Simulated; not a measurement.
# CaTiO3, PBEsol with spin-orbit coupling: a self-consistent calculation at fixed positions

Program: an electronic-structure code (development build), plane waves with its own PAW datasets. The cell is strained, with displaced atoms. It was generated, and needn't be a real material.

## Input

Lengths are in Å, energies in eV and positions fractional. Keys for the starting density, mixing and convergence are left out.

```yaml
crystal:
  lattice:
    - [3.925365, 0.002814, -1.9e-05]
    - [0.002814, 3.917559, -0.033276]
    - [-1.9e-05, -0.033276, 3.916309]
  atoms:
    - { symbol: Ca, position: [0.978324, 0.017984, 0.025959] }
    - { symbol: Ti, position: [0.49513, 0.510269, 0.491094], spin: 1, spin_axis: [0.0, -0.0085, 0.99996] }
    - { symbol: O, position: [0.99954, 0.520096, 0.506569] }
    - { symbol: O, position: [0.480649, 0.012436, 0.512932] }
    - { symbol: O, position: [0.509147, 0.495245, 0.001858] }
kpoints:
  mp_grid: { grid: [5, 5, 5], shift: [0.5, 0.0, 0.5] }
magnetization:
  noncollinear: true
  spin_orbit: true
scf:
  occupations: { method: fermi_dirac, width: 0.0143 }
hamiltonian:
  pseudopotentials: { kind: paw_fr }
  xc: pbesol
basis:
  ecutwfc: 420
```

## Result

- Free energy: -5958.3377 eV per cell, -1191.6675 eV per atom (its zero depends on the PAW datasets)
- Energy extrapolated to zero smearing: -5958.3377 eV per cell
- Valence electrons: 40
- k-points at the start of the run: 125
- Spin: spinor wavefunctions, with every site's spin moment under 0.01 μB

Electrons near each atom are the smooth valence density's integral over a sphere (radii in Å: Ca 1.40, Ti 1.40, O 0.95). The spheres may overlap, only waves up to 11 Å⁻¹ are summed, and the values aren't ionic charges.

| Atom | Electrons |
|---|---|
| Ca 1 | 8.33 |
| Ti 2 | 12.01 |
| O 3 | 5.69 |
| O 4 | 5.69 |
| O 5 | 5.69 |

Long-wave Fourier components of the smooth valence density, as the integral over the cell of the density times exp(-iG·r), in electrons:

| h k l | d, Å | Re | Im |
|---|---|---|---|
| 1 0 0 | 3.925 | -6.95 | 0.35 |
| 0 1 0 | 3.917 | -6.93 | -0.12 |
| 0 0 1 | 3.916 | -6.99 | -1.02 |
| 0 1 -1 | 2.793 | 7.63 | -1.12 |
| 1 1 0 | 2.775 | 7.68 | 0.12 |
| 1 0 1 | 2.772 | 7.63 | 1.09 |
| 1 0 -1 | 2.772 | 7.33 | 2.24 |
| 1 -1 0 | 2.771 | 7.55 | 0.15 |
| 0 1 1 | 2.746 | 7.38 | -1.57 |
| 1 1 -1 | 2.277 | 9.26 | 1.39 |
| 1 -1 1 | 2.275 | 9.33 | -0.10 |
| 1 1 1 | 2.251 | 9.13 | -1.56 |
| 1 -1 -1 | 2.249 | 8.66 | 2.77 |
| 2 0 0 | 1.963 | 16.7 | 1.59 |

This state isn't known to be the ground state.
